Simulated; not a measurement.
# S2TlNi2, r2SCAN: a self-consistent calculation at fixed positions

Program: an electronic-structure code (development build), plane waves with its own PAW datasets. The cell is a known structure type with other elements put in, then strained and with its atoms displaced. It was generated, and needn't be a real material.

## Input

Lengths are in Å, energies in eV and positions fractional. Keys for the starting density, mixing and convergence are left out.

```yaml
crystal:
  lattice:
    - [0.001446, 3.776566, 0.000174]
    - [3.777209, 0.001446, -0.001446]
    - [1.891821, 1.888705, -6.516452]
  atoms:
    - { symbol: S, position: [0.355281, 0.372405, 0.275448] }
    - { symbol: S, position: [0.616782, 0.631212, 0.719092] }
    - { symbol: Tl, position: [0.99198, 0.996404, 0.999336] }
    - { symbol: Ni, position: [0.748974, 0.24633, 0.501256] }
    - { symbol: Ni, position: [0.223299, 0.737391, 0.512193] }
kpoints:
  mp_grid: { grid: [5, 5, 3], shift: [0.5, 0.5, 0.5] }
magnetization:
  spin_polarized: false
scf:
  occupations: { method: fermi_dirac }
  lower_state_search: "off"
hamiltonian:
  pseudopotentials: { kind: paw }
  xc: r2scan
basis:
  ecutwfc: 500
```

## Result

- Free energy: -24962.1896 eV per cell, -4992.4379 eV per atom (its zero depends on the PAW datasets)
- Energy extrapolated to zero smearing: -24962.0709 eV per cell
- Valence electrons: 61
- k-points at the start of the run: 38
- Spin: not polarised

Electrons near each atom are the smooth valence density's integral over a sphere (radii in Å: S 1.32, Tl 1.40, Ni 1.38). The spheres may overlap, only waves up to 11 Å⁻¹ are summed, and the values aren't ionic charges.

| Atom | Electrons |
|---|---|
| S 1 | 5.33 |
| S 2 | 5.39 |
| Tl 3 | 11.19 |
| Ni 4 | 17.68 |
| Ni 5 | 17.69 |

Long-wave Fourier components of the smooth valence density, as its integral over the cell times exp(-iG·r), in electrons:

| h k l | d, Å | Re | Im |
|---|---|---|---|
| 0 0 1 | 6.516 | -24.2 | 1.42 |
| 0 1 1 | 3.629 | 3.99 | 0.20 |
| 1 0 0 | 3.627 | 5.95 | 0.20 |
| 1 0 1 | 3.627 | 2.76 | -0.03 |
| 0 1 0 | 3.627 | 2.70 | 0.18 |
| 0 0 2 | 3.258 | 30.0 | -2.53 |
| 0 1 2 | 2.851 | 11.8 | 0.26 |
| 1 0 -1 | 2.850 | 7.44 | 0.18 |
| 1 0 2 | 2.850 | 11.0 | 0.90 |
| 0 1 -1 | 2.849 | 12.1 | 0.16 |
| 1 1 1 | 2.672 | -15.3 | -1.59 |
| 1 -1 0 | 2.670 | -15.4 | -0.33 |
| 1 1 2 | 2.472 | 28.9 | 1.65 |
| 1 1 0 | 2.471 | 29.4 | 3.74 |

This state isn't known to be the ground state.
